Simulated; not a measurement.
# Mg2Si2Se6, PBE0: a self-consistent calculation at fixed positions

Program: an electronic-structure code (development build), plane waves with its own PAW datasets. The cell is a known structure type with other elements put in, at an estimated volume. It was generated, and needn't be a real material.

## Input

Lengths are in Å, energies in eV and positions fractional. Keys for the starting density, mixing and convergence are left out.

```yaml
crystal:
  lattice:
    - [3.003669, 5.202501, 0.0]
    - [-3.003669, 5.202501, 0.0]
    - [-3.003669, 1.734163, 5.741421]
  atoms:
    - { symbol: Mg, position: [0.36029, 0.27942, 0.08087] }
    - { symbol: Mg, position: [0.63971, 0.72058, 0.91913] }
    - { symbol: Si, position: [0.15773, 0.68454, 0.47319] }
    - { symbol: Si, position: [0.84227, 0.31546, 0.52681] }
    - { symbol: Se, position: [0.56256, 0.23448, 0.71868] }
    - { symbol: Se, position: [0.20296, 0.84388, 0.71868] }
    - { symbol: Se, position: [0.95316, 0.48428, 0.71868] }
    - { symbol: Se, position: [0.43744, 0.76552, 0.28132] }
    - { symbol: Se, position: [0.79704, 0.15612, 0.28132] }
    - { symbol: Se, position: [0.04684, 0.51572, 0.28132] }
kpoints:
  mp_grid: { grid: [2, 3, 2], shift: [0, 0, 0] }
magnetization:
  spin_polarized: false
scf:
  occupations: { method: fermi_dirac }
hamiltonian:
  pseudopotentials: { kind: paw }
  xc: pbe0
basis:
  ecutwfc: 420
```

## Result

The hybrid ran on the mesh above. Its free energy and density were then corrected to a 4×4×3 mesh, by adding the change that a PBE run showed between the two meshes.

- Free energy: -37948.3690 eV per cell, -3794.8369 eV per atom (its zero depends on the PAW datasets)
- Valence electrons: 124
- k-points at the start of the run: 8
- Spin: not polarised

Electrons near each atom are the smooth valence density's integral over a sphere (radii in Å: Mg 1.40, Si 1.40, Se 1.40). The spheres may overlap, only waves up to 11 Å⁻¹ are summed, and the values aren't ionic charges.

| Atom | Electrons |
|---|---|
| Mg 1 | 9.11 |
| Mg 2 | 9.11 |
| Si 3 | 4.35 |
| Si 4 | 4.35 |
| Se 5 | 15.45 |
| Se 6 | 15.46 |
| Se 7 | 15.46 |
| Se 8 | 15.45 |
| Se 9 | 15.46 |
| Se 10 | 15.46 |

Long-wave Fourier components of the smooth valence density, as its integral over the cell times exp(-iG·r), in electrons:

| h k l | d, Å | Re | Im |
|---|---|---|---|
| 0 0 1 | 5.741 | -6.82 | 0.00 |
| 1 1 0 | 4.980 | 0.72 | 0.00 |
| 0 1 1 | 4.980 | 0.72 | 0.00 |
| 1 0 0 | 4.980 | 0.72 | 0.00 |
| 0 1 0 | 4.453 | -13.7 | 0.00 |
| 1 0 -1 | 4.453 | -13.7 | 0.00 |
| 1 1 1 | 4.453 | -13.7 | 0.00 |
| 1 1 -1 | 3.317 | -10.5 | 0.00 |
| 0 1 2 | 3.317 | -10.5 | 0.00 |
| 1 0 1 | 3.317 | -10.5 | 0.00 |
| 1 2 1 | 3.004 | -14.6 | 0.00 |
| 2 1 0 | 3.004 | -14.6 | 0.00 |
| 1 -1 -1 | 3.004 | -14.6 | 0.00 |
| 0 1 -1 | 2.872 | 0.81 | 0.00 |

This state isn't known to be the ground state.
